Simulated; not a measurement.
# AsF2, a composed functional: a self-consistent calculation at fixed positions

Program: an electronic-structure code (development build), plane waves with its own PAW datasets. The system is an isolated atom, molecule or cluster in a periodic box.

## Input

Lengths are in Å, energies in eV and positions fractional. Keys for the starting density, mixing and convergence are left out.

```yaml
crystal:
  lattice:
    - [12.982862, 0.0, 0.0]
    - [0.0, 13.059013, 0.0]
    - [0.0, 0.0, 12.296062]
  atoms:
    - { symbol: As, position: [0.443461899, 0.542727578, 0.520862016] }
    - { symbol: F, position: [0.568888397, 0.571402356, 0.544808567] }
    - { symbol: F, position: [0.431111603, 0.428597644, 0.455191433] }
kpoints:
  mp_grid: { grid: [1, 1, 1], shift: [0.0, 0.0, 0.0] }
magnetization:
  spin_polarized: true
scf:
  occupations: { method: fermi_dirac }
hamiltonian:
  pseudopotentials: { kind: paw }
  xc: { exchange: { rpw86: 0.81, rpbe: 0.19 }, correlation: lyp }
basis:
  ecutwfc: 420
```

## Result

- Free energy: -6512.7861 eV per cell, -2170.9287 eV per atom (its zero depends on the PAW datasets)
- Energy extrapolated to zero smearing: -6512.7823 eV per cell
- Valence electrons: 29
- k-points at the start of the run: 1
- Spin: collinear
- Total spin moment of the cell: about 1.0 μB

Electrons near each atom are the smooth valence density's integral over a sphere (radii in Å: As 1.40, F 0.96). The spheres may overlap, only waves up to 11 Å⁻¹ are summed, and the values aren't ionic charges. The spin moments are the program's own, from other spheres that don't overlap.

| Atom | Electrons | Spin moment, μB |
|---|---|---|
| As 1 | 15.04 | 0.11 |
| F 2 | 6.74 | 0.07 |
| F 3 | 6.73 | 0.07 |

Long-wave Fourier components of the smooth valence density, as its integral over the cell times exp(-iG·r), in electrons:

| h k l | d, Å | Re | Im |
|---|---|---|---|
| 0 1 0 | 13.059 | -26.5 | 3.80 |
| 1 0 0 | 12.983 | -26.2 | -4.98 |
| 0 0 1 | 12.296 | -27.6 | 1.86 |
| 1 1 0 | 9.207 | 22.7 | 1.22 |
| 1 -1 0 | 9.207 | 25.2 | 8.15 |
| 0 1 1 | 8.952 | 23.1 | -5.42 |
| 0 1 -1 | 8.952 | 27.4 | -1.89 |
| 1 0 1 | 8.928 | 24.0 | 3.10 |
| 1 0 -1 | 8.928 | 25.9 | 6.48 |
| 1 1 1 | 7.370 | -18.9 | 0.60 |
| 1 1 -1 | 7.370 | -24.4 | -2.93 |
| 1 -1 1 | 7.370 | -25.1 | -6.40 |
| 1 -1 -1 | 7.370 | -22.9 | -9.30 |
| 0 2 0 | 6.529 | 19.7 | -6.81 |

This state isn't known to be the ground state.
